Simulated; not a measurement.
# Cd2S2Mn2As2Li2, PBEsol: a self-consistent calculation at fixed positions

Program: an electronic-structure code (development build), plane waves with its own PAW datasets. The cell is a stack of two films. It was generated, and needn't be a real material.

## Input

Lengths are in Å, energies in eV and positions fractional. Keys for the starting density, mixing and convergence are left out.

```yaml
crystal:
  lattice:
    - [6.482931, -0.006878, -0.009045]
    - [0.004481, -4.208155, 0.004338]
    - [-0.012152, -0.008945, 8.709634]
  atoms:
    - { symbol: Cd, position: [0.477485, 0.817738, 0.273998] }
    - { symbol: Cd, position: [0.97358, 0.267666, 0.13746] }
    - { symbol: S, position: [0.854891, 0.748289, 0.280315] }
    - { symbol: S, position: [0.338083, 0.230109, 0.129412] }
    - { symbol: Mn, position: [0.524317, 0.352263, 0.829595] }
    - { symbol: Mn, position: [0.523503, 0.867779, 0.580271] }
    - { symbol: As, position: [0.255834, 0.90637, 0.83849] }
    - { symbol: As, position: [0.753342, 0.380099, 0.598287] }
    - { symbol: Li, position: [0.025448, 0.422036, 0.844199] }
    - { symbol: Li, position: [0.028521, 0.902878, 0.616723] }
kpoints:
  mp_grid: { grid: [3, 4, 2], shift: [0.0, 0.5, 0.5] }
magnetization:
  spin_polarized: false
scf:
  occupations: { method: fermi_dirac }
  lower_state_search: "off"
hamiltonian:
  pseudopotentials: { kind: paw }
  xc: pbesol
basis:
  ecutwfc: 420
```

## Result

- Free energy: -35903.7144 eV per cell, -3590.3714 eV per atom (its zero depends on the PAW datasets)
- Energy extrapolated to zero smearing: -35903.5143 eV per cell
- Valence electrons: 118
- k-points at the start of the run: 12
- Spin: not polarised

Electrons near each atom are the smooth valence density's integral over a sphere (radii in Å: Cd 1.40, S 1.32, Mn 1.40, As 1.40, Li 1.40). The spheres may overlap, only waves up to 11 Å⁻¹ are summed, and the values aren't ionic charges.

| Atom | Electrons |
|---|---|
| Cd 1 | 18.83 |
| Cd 2 | 18.79 |
| S 3 | 5.24 |
| S 4 | 5.34 |
| Mn 5 | 14.03 |
| Mn 6 | 14.09 |
| As 7 | 13.94 |
| As 8 | 14.00 |
| Li 9 | 2.70 |
| Li 10 | 2.62 |

Long-wave Fourier components of the smooth valence density, as its integral over the cell times exp(-iG·r), in electrons:

| h k l | d, Å | Re | Im |
|---|---|---|---|
| 0 0 1 | 8.710 | 1.90 | 1.38 |
| 1 0 0 | 6.483 | -21.9 | 3.38 |
| 1 0 -1 | 5.207 | 13.7 | -7.75 |
| 1 0 1 | 5.194 | 17.6 | -30.5 |
| 0 0 2 | 4.355 | -24.3 | -14.6 |
| 0 1 0 | 4.208 | 7.30 | -3.34 |
| 0 1 1 | 3.792 | 4.06 | -23.4 |
| 0 1 -1 | 3.786 | -8.75 | -14.1 |
| 1 0 -2 | 3.620 | -9.93 | 25.0 |
| 1 0 2 | 3.610 | 29.6 | -9.00 |
| 1 1 0 | 3.533 | 3.40 | -42.2 |
| 1 -1 0 | 3.526 | -22.1 | 4.91 |
| 1 1 1 | 3.274 | -7.04 | 22.7 |
| 1 1 -1 | 3.274 | 18.3 | -15.1 |

This state isn't known to be the ground state.
